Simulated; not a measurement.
# O6Ba2Re, PBE: a self-consistent calculation at fixed positions

Program: an electronic-structure code (development build), plane waves with its own PAW datasets. The cell is a crystal's, with a point defect. It was generated, and needn't be a real material.

## Input

Lengths are in Å, energies in eV and positions fractional. Keys for the starting density, mixing and convergence are left out.

```yaml
crystal:
  lattice:
    - [0.066876, 4.311024, 4.221895]
    - [4.270971, 0.089433, 4.199339]
    - [4.477045, 4.494541, -0.11664]
  atoms:
    - { symbol: O, position: [0.752397, 0.2472, 0.248941] }
    - { symbol: O, position: [0.255796, 0.752541, 0.245048] }
    - { symbol: O, position: [0.249394, 0.756868, 0.754407] }
    - { symbol: O, position: [0.749002, 0.246475, 0.75811] }
    - { symbol: O, position: [0.247661, 0.250303, 0.74247] }
    - { symbol: O, position: [0.757105, 0.7511, 0.257125] }
    - { symbol: Ba, position: [0.242489, 0.248819, 0.254026] }
    - { symbol: Ba, position: [0.74983, 0.753811, 0.75211] }
    - { symbol: Re, position: [0.999334, 0.99411, 0.009339] }
kpoints:
  mp_grid: { grid: [4, 4, 4], shift: [0.0, 0.5, 0.5] }
magnetization:
  spin_polarized: false
scf:
  occupations: { method: fermi_dirac }
  lower_state_search: "off"
hamiltonian:
  pseudopotentials: { kind: paw }
  xc: pbe
basis:
  ecutwfc: 420
```

## Result

- Free energy: -26171.2634 eV per cell, -2907.9182 eV per atom (its zero depends on the PAW datasets)
- Energy extrapolated to zero smearing: -26171.1424 eV per cell
- Valence electrons: 71
- k-points at the start of the run: 32
- Spin: not polarised

Electrons near each atom are the smooth valence density's integral over a sphere (radii in Å: O 0.95, Ba 1.40, Re 1.40). The spheres may overlap, only waves up to 11 Å⁻¹ are summed, and the values aren't ionic charges.

| Atom | Electrons |
|---|---|
| O 1 | 5.45 |
| O 2 | 5.44 |
| O 3 | 5.44 |
| O 4 | 5.43 |
| O 5 | 5.43 |
| O 6 | 5.47 |
| Ba 7 | 7.30 |
| Ba 8 | 7.29 |
| Re 9 | 13.27 |

Long-wave Fourier components of the smooth valence density, as its integral over the cell times exp(-iG·r), in electrons:

| h k l | d, Å | Re | Im |
|---|---|---|---|
| 0 0 1 | 5.184 | 11.6 | -0.68 |
| 1 1 1 | 5.000 | 12.2 | -0.24 |
| 1 0 0 | 4.902 | 11.7 | 0.05 |
| 0 1 0 | 4.867 | 12.0 | 0.40 |
| 1 0 1 | 4.351 | 9.95 | -0.69 |
| 0 1 1 | 4.333 | 10.0 | 0.22 |
| 1 1 0 | 4.267 | 10.0 | 0.14 |
| 1 1 2 | 3.170 | 6.68 | -0.31 |
| 1 0 -1 | 3.089 | 6.35 | 0.89 |
| 0 1 -1 | 3.078 | 6.32 | 0.78 |
| 2 1 1 | 3.016 | 6.05 | 0.35 |
| 1 2 1 | 2.994 | 5.95 | 0.48 |
| 1 -1 0 | 2.979 | 5.80 | -0.04 |
| 1 0 2 | 2.687 | 5.56 | -0.78 |

This state isn't known to be the ground state.
